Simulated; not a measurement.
# ScV2O8K3, r2SCAN: a self-consistent calculation at fixed positions

Program: an electronic-structure code (development build), plane waves with its own PAW datasets. The cell matches entry 4331324 of the Crystallography Open Database, at 1.000 times its volume per atom.

## Input

Lengths are in Å, energies in eV and positions fractional. Keys for the starting density, mixing and convergence are left out.

```yaml
crystal:
  lattice:
    - [5.7638, 0.0, 0.0]
    - [-2.8819, 4.9916, 0.0]
    - [0.0, 0.0, 7.4746]
  atoms:
    - { symbol: Sc, position: [0.0, 0.0, 0.5] }
    - { symbol: V, position: [0.6667, 0.3333, 0.74601] }
    - { symbol: V, position: [0.3333, 0.6667, 0.25399] }
    - { symbol: O, position: [0.6667, 0.3333, 0.965] }
    - { symbol: O, position: [0.3333, 0.6667, 0.035] }
    - { symbol: O, position: [0.3402, 0.17011, 0.6665] }
    - { symbol: O, position: [0.82989, 0.17009, 0.6665] }
    - { symbol: O, position: [0.82991, 0.6598, 0.6665] }
    - { symbol: O, position: [0.17011, 0.3402, 0.3335] }
    - { symbol: O, position: [0.17009, 0.82989, 0.3335] }
    - { symbol: O, position: [0.6598, 0.82991, 0.3335] }
    - { symbol: K, position: [0.6667, 0.3333, 0.31028] }
    - { symbol: K, position: [0.3333, 0.6667, 0.68972] }
    - { symbol: K, position: [0.0, 0.0, 0.0] }
kpoints:
  mp_grid: { grid: [4, 4, 3], shift: [0.0, 0.0, 0.0] }
magnetization:
  spin_polarized: false
scf:
  occupations: { method: fermi_dirac, width: 0.1048 }
  lower_state_search: "off"
hamiltonian:
  pseudopotentials: { kind: paw }
  xc: r2scan
basis:
  ecutwfc: 500
```

## Result

- Free energy: -17169.0211 eV per cell, -1226.3586 eV per atom (its zero depends on the PAW datasets)
- Energy extrapolated to zero smearing: -17169.0211 eV per cell
- Valence electrons: 112
- k-points at the start of the run: 17
- Spin: not polarised

Electrons near each atom are the smooth valence density's integral over a sphere (radii in Å: Sc 1.40, V 1.40, O 0.95, K 1.40). The spheres may overlap, only waves up to 11 Å⁻¹ are summed, and the values aren't ionic charges.

| Atom | Electrons |
|---|---|
| Sc 1 | 9.90 |
| V 2 | 14.89 |
| V 3 | 14.89 |
| O 4 | 5.74 |
| O 5 | 5.74 |
| O 6 | 5.76 |
| O 7 | 5.76 |
| O 8 | 5.76 |
| O 9 | 5.76 |
| O 10 | 5.76 |
| O 11 | 5.76 |
| K 12 | 7.88 |
| K 13 | 7.88 |
| K 14 | 7.80 |

Long-wave Fourier components of the smooth valence density, as its integral over the cell times exp(-iG·r), in electrons:

| h k l | d, Å | Re | Im |
|---|---|---|---|
| 0 0 1 | 7.475 | -14.3 | 0.00 |
| 0 1 0 | 4.992 | -2.89 | 0.00 |
| 1 0 0 | 4.992 | -2.89 | 0.00 |
| 1 -1 0 | 4.992 | -2.92 | 0.00 |
| 0 1 1 | 4.151 | 10.8 | 0.00 |
| 0 1 -1 | 4.151 | -23.2 | 0.00 |
| 1 0 1 | 4.151 | -23.2 | 0.00 |
| 1 0 -1 | 4.151 | 10.8 | 0.00 |
| 1 -1 1 | 4.151 | 10.8 | 0.00 |
| 1 -1 -1 | 4.151 | -23.2 | 0.00 |
| 0 0 2 | 3.737 | -20.0 | 0.00 |
| 0 1 2 | 2.992 | 18.4 | 0.00 |
| 0 1 -2 | 2.992 | 15.4 | 0.00 |
| 1 0 2 | 2.992 | 15.4 | 0.00 |

This state isn't known to be the ground state.
